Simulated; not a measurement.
# H2Y2CFe2Br2, r2SCAN: a self-consistent calculation at fixed positions

Program: an electronic-structure code (development build), plane waves with its own PAW datasets. The cell is a stack of two films. It was generated, and needn't be a real material.

## Input

Lengths are in Å, energies in eV and positions fractional. Keys for the starting density, mixing and convergence are left out.

```yaml
crystal:
  lattice:
    - [6.001058, -0.140826, 0.215837]
    - [0.082324, -3.708106, 0.040097]
    - [0.24417, -0.077595, 7.129264]
  atoms:
    - { symbol: H, position: [0.213868, 0.678571, 0.218806] }
    - { symbol: H, position: [0.985531, 0.183766, 0.366421] }
    - { symbol: "Y", position: [0.819516, 0.655137, 0.228171] }
    - { symbol: "Y", position: [0.364456, 0.174577, 0.366423] }
    - { symbol: C, position: [0.562554, 0.163735, 0.080806] }
    - { symbol: Fe, position: [0.702147, 0.325805, 0.869812] }
    - { symbol: Fe, position: [0.389148, 0.843743, 0.61074] }
    - { symbol: Br, position: [0.235358, 0.353219, 0.86548] }
    - { symbol: Br, position: [0.855388, 0.852694, 0.602415] }
kpoints:
  mp_grid: { grid: [3, 5, 3], shift: [0.5, 0.5, 0.5] }
magnetization:
  spin_polarized: false
scf:
  occupations: { method: fermi_dirac }
  lower_state_search: "off"
hamiltonian:
  pseudopotentials: { kind: paw }
  xc: r2scan
basis:
  ecutwfc: 500
```

## Result

- Free energy: -22555.2597 eV per cell, -2506.1400 eV per atom (its zero depends on the PAW datasets)
- Energy extrapolated to zero smearing: -22555.1002 eV per cell
- Valence electrons: 74
- k-points at the start of the run: 23
- Spin: not polarised

Electrons near each atom are the smooth valence density's integral over a sphere (radii in Å: H 0.66, Y 1.40, C 1.06, Fe 1.40, Br 1.40). The spheres may overlap, only waves up to 11 Å⁻¹ are summed, and the values aren't ionic charges.

| Atom | Electrons |
|---|---|
| H 1 | 0.64 |
| H 2 | 0.67 |
| Y 3 | 8.79 |
| Y 4 | 9.37 |
| C 5 | 3.69 |
| Fe 6 | 15.67 |
| Fe 7 | 15.70 |
| Br 8 | 6.03 |
| Br 9 | 6.14 |

Long-wave Fourier components of the smooth valence density, as its integral over the cell times exp(-iG·r), in electrons:

| h k l | d, Å | Re | Im |
|---|---|---|---|
| 0 0 1 | 7.115 | -4.25 | 8.85 |
| 1 0 0 | 5.986 | -15.8 | 5.06 |
| 1 0 1 | 4.745 | 3.67 | 8.94 |
| 1 0 -1 | 4.431 | 4.24 | 21.5 |
| 0 1 0 | 3.705 | 2.12 | -3.54 |
| 0 0 2 | 3.557 | -3.82 | 3.05 |
| 0 1 1 | 3.312 | -11.6 | -15.5 |
| 0 1 -1 | 3.260 | -14.8 | -16.7 |
| 1 1 0 | 3.215 | -1.08 | -6.47 |
| 1 0 2 | 3.156 | -11.6 | -1.73 |
| 1 -1 0 | 3.089 | -12.1 | -13.0 |
| 2 0 0 | 2.993 | -13.1 | 14.5 |
| 1 1 1 | 2.991 | 15.3 | 22.7 |
| 1 0 -2 | 2.969 | 3.24 | -6.30 |

This state isn't known to be the ground state.
